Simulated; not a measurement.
# F6Rb2KCr, r2SCAN: a self-consistent calculation at fixed positions

Program: an electronic-structure code (development build), plane waves with its own PAW datasets. The cell is a slab in vacuum. It was generated, and needn't be a real material.

## Input

Lengths are in Å, energies in eV and positions fractional. Keys for the starting density, mixing and convergence are left out.

```yaml
crystal:
  lattice:
    - [6.333067, 0.0, 0.0]
    - [3.208699, 5.025505, 0.0]
    - [0.0, 0.0, 20.93585908]
  atoms:
    - { symbol: F, position: [0.264055, 0.821495, 0.40600197] }
    - { symbol: F, position: [0.442079, 0.448793, 0.53874539] }
    - { symbol: F, position: [0.982532, 0.473017, 0.5414472] }
    - { symbol: F, position: [0.806925, 0.807997, 0.40759609] }
    - { symbol: F, position: [0.805682, 0.264321, 0.41263102] }
    - { symbol: F, position: [0.451867, 0.997067, 0.55003743] }
    - { symbol: Rb, position: [0.311783, 0.29015, 0.41491379] }
    - { symbol: Rb, position: [0.952403, 0.972426, 0.54017547] }
    - { symbol: K, position: [0.633277, 0.627473, 0.47805584] }
    - { symbol: Cr, position: [0.278327, 0.304036, 0.59399803] }
kpoints:
  mp_grid: { grid: [4, 4, 1], shift: [0.0, 0.0, 0.0] }
magnetization:
  spin_polarized: true
scf:
  occupations: { method: fermi_dirac, width: 0.037 }
hamiltonian:
  pseudopotentials: { kind: paw }
  xc: r2scan
efield:
  axis: 3
  dipole_correction: true
  amplitude: 0.168
basis:
  ecutwfc: 500
```

## Result

- Free energy: -16342.8691 eV per cell, -1634.2869 eV per atom (its zero depends on the PAW datasets)
- Energy extrapolated to zero smearing: -16342.8537 eV per cell
- Valence electrons: 83
- k-points at the start of the run: 10
- Spin: collinear
- Total spin moment of the cell: about 3.0 μB

Electrons near each atom are the smooth valence density's integral over a sphere (radii in Å: F 0.96, Rb 1.40, K 1.40, Cr 1.40). The spheres may overlap, only waves up to 11 Å⁻¹ are summed, and the values aren't ionic charges. The spin moments are the program's own, from other spheres that don't overlap.

| Atom | Electrons | Spin moment, μB |
|---|---|---|
| F 1 | 6.55 | -0.38 |
| F 2 | 6.73 | 0.05 |
| F 3 | 6.73 | 0.01 |
| F 4 | 6.57 | -0.33 |
| F 5 | 6.55 | -0.39 |
| F 6 | 6.76 | 0.01 |
| Rb 7 | 7.44 | 0.00 |
| Rb 8 | 7.44 | 0.00 |
| K 9 | 8.05 | -0.01 |
| Cr 10 | 13.54 | 2.74 |

Long-wave Fourier components of the smooth valence density, as its integral over the cell times exp(-iG·r), in electrons:

| h k l | d, Å | Re | Im |
|---|---|---|---|
| 0 0 1 | 20.936 | -74.1 | -1.82 |
| 0 0 2 | 10.468 | 50.7 | 1.72 |
| 0 0 3 | 6.979 | -20.8 | 1.40 |
| 1 1 0 | 5.378 | -11.0 | 4.03 |
| 1 0 0 | 5.338 | -4.97 | -8.23 |
| 0 0 4 | 5.234 | -6.34 | -7.24 |
| 1 1 1 | 5.209 | 5.56 | -10.2 |
| 1 1 -1 | 5.209 | 12.9 | 4.63 |
| 1 0 1 | 5.172 | 12.3 | 4.56 |
| 1 0 -1 | 5.172 | -2.81 | 7.74 |
| 0 1 0 | 5.026 | -5.54 | -8.58 |
| 0 1 1 | 4.887 | 12.9 | 4.01 |
| 0 1 -1 | 4.887 | -1.88 | 9.66 |
| 1 1 2 | 4.784 | 1.62 | 11.8 |

This state isn't known to be the ground state.
